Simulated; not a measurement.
# Cs2Cl6Re, r2SCAN: a self-consistent calculation at fixed positions

Program: an electronic-structure code (development build), plane waves with its own PAW datasets. The cell matches entry 1539495 of the Crystallography Open Database, at 1.042 times its volume per atom.

## Input

Lengths are in Å, energies in eV and positions fractional. Keys for the starting density, mixing and convergence are left out.

```yaml
crystal:
  lattice:
    - [0.0, 5.198499, 5.198499]
    - [5.198499, 0.0, 5.198499]
    - [5.198499, 5.198499, 0.0]
  atoms:
    - { symbol: Cs, position: [0.25, 0.25, 0.25] }
    - { symbol: Cs, position: [0.75, 0.75, 0.75] }
    - { symbol: Cl, position: [0.7698, 0.2302, 0.2302] }
    - { symbol: Cl, position: [0.2302, 0.7698, 0.2302] }
    - { symbol: Cl, position: [0.2302, 0.7698, 0.7698] }
    - { symbol: Cl, position: [0.7698, 0.2302, 0.7698] }
    - { symbol: Cl, position: [0.2302, 0.2302, 0.7698] }
    - { symbol: Cl, position: [0.7698, 0.7698, 0.2302] }
    - { symbol: Re, position: [0.0, 0.0, 0.0] }
kpoints:
  mp_grid: { grid: [3, 3, 3], shift: [0.0, 0.0, 0.0] }
magnetization:
  spin_polarized: false
scf:
  occupations: { method: methfessel_paxton, width: 0.0264 }
  lower_state_search: "off"
hamiltonian:
  pseudopotentials: { kind: paw }
  xc: r2scan
basis:
  ecutwfc: 500
```

## Result

- Free energy: -28767.0896 eV per cell, -3196.3433 eV per atom (its zero depends on the PAW datasets)
- Energy extrapolated to zero smearing: -28767.0889 eV per cell
- Valence electrons: 75
- k-points at the start of the run: 4
- Spin: not polarised

Electrons near each atom are the smooth valence density's integral over a sphere (radii in Å: Cs 1.40, Cl 1.28, Re 1.40). The spheres may overlap, only waves up to 11 Å⁻¹ are summed, and the values aren't ionic charges.

| Atom | Electrons |
|---|---|
| Cs 1 | 6.68 |
| Cs 2 | 6.68 |
| Cl 3 | 6.24 |
| Cl 4 | 6.24 |
| Cl 5 | 6.24 |
| Cl 6 | 6.24 |
| Cl 7 | 6.24 |
| Cl 8 | 6.24 |
| Re 9 | 13.48 |

Long-wave Fourier components of the smooth valence density, as its integral over the cell times exp(-iG·r), in electrons:

| h k l | d, Å | Re | Im |
|---|---|---|---|
| 0 0 1 | 6.003 | 16.9 | 0.00 |
| 0 1 0 | 6.003 | 16.9 | 0.00 |
| 1 0 0 | 6.003 | 16.9 | 0.00 |
| 1 1 1 | 6.003 | 16.9 | 0.00 |
| 0 1 1 | 5.199 | 11.5 | 0.00 |
| 1 0 1 | 5.199 | 11.5 | 0.00 |
| 1 1 0 | 5.199 | 11.5 | 0.00 |
| 0 1 -1 | 3.676 | 9.66 | 0.00 |
| 1 0 -1 | 3.676 | 9.66 | 0.00 |
| 1 1 2 | 3.676 | 9.66 | 0.00 |
| 1 2 1 | 3.676 | 9.66 | 0.00 |
| 1 -1 0 | 3.676 | 9.66 | 0.00 |
| 2 1 1 | 3.676 | 9.66 | 0.00 |
| 0 1 2 | 3.135 | 7.56 | 0.00 |

This state isn't known to be the ground state.
